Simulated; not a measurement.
# N2Zn2Li, r2SCAN: a self-consistent calculation at fixed positions

Program: an electronic-structure code (development build), plane waves with its own PAW datasets. The cell is a crystal's, with a point defect. It was generated, and needn't be a real material.

## Input

Lengths are in Å, energies in eV and positions fractional. Keys for the starting density, mixing and convergence are left out.

```yaml
crystal:
  lattice:
    - [-2.49802, 0.000668, 2.500192]
    - [2.499737, 0.003294, 2.501909]
    - [0.002626, 5.001904, 0.003962]
  atoms:
    - { symbol: "N", position: [0.035816, 0.972402, 0.024154] }
    - { symbol: "N", position: [0.548012, 0.484176, 0.511613] }
    - { symbol: Zn, position: [0.000415, 0.512303, 0.745888] }
    - { symbol: Zn, position: [0.46333, 0.029179, 0.205947] }
    - { symbol: Li, position: [0.07598, 0.497141, 0.221685] }
kpoints:
  mp_grid: { grid: [5, 5, 4], shift: [0.0, 0.0, 0.0] }
magnetization:
  spin_polarized: false
scf:
  occupations: { method: fermi_dirac }
  lower_state_search: "off"
hamiltonian:
  pseudopotentials: { kind: paw }
  xc: r2scan
basis:
  ecutwfc: 500
```

## Result

- Free energy: -7624.6353 eV per cell, -1524.9271 eV per atom (its zero depends on the PAW datasets)
- Energy extrapolated to zero smearing: -7624.5950 eV per cell
- Valence electrons: 37
- k-points at the start of the run: 51
- Spin: not polarised

Electrons near each atom are the smooth valence density's integral over a sphere (radii in Å: N 1.02, Zn 1.40, Li 1.40). The spheres may overlap, only waves up to 11 Å⁻¹ are summed, and the values aren't ionic charges.

| Atom | Electrons |
|---|---|
| N 1 | 4.86 |
| N 2 | 4.61 |
| Zn 3 | 11.35 |
| Zn 4 | 11.80 |
| Li 5 | 3.69 |

Long-wave Fourier components of the smooth valence density, as its integral over the cell times exp(-iG·r), in electrons:

| h k l | d, Å | Re | Im |
|---|---|---|---|
| 0 0 1 | 5.002 | 2.93 | -2.29 |
| 0 1 0 | 3.537 | -2.13 | -0.70 |
| 1 0 0 | 3.534 | 2.18 | -2.78 |
| 0 1 1 | 2.890 | 6.67 | -14.4 |
| 1 0 1 | 2.887 | 1.46 | 11.2 |
| 1 0 -1 | 2.886 | 7.13 | -16.0 |
| 0 1 -1 | 2.885 | 10.6 | 15.4 |
| 1 1 0 | 2.501 | -11.0 | 0.29 |
| 0 0 2 | 2.501 | -10.1 | -6.23 |
| 1 -1 0 | 2.499 | -10.7 | -5.01 |
| 1 1 1 | 2.238 | -2.09 | 1.27 |
| 1 -1 -1 | 2.236 | -0.26 | -0.96 |
| 1 1 -1 | 2.236 | -1.76 | -0.53 |
| 1 -1 1 | 2.235 | -3.35 | -0.31 |

This state isn't known to be the ground state.
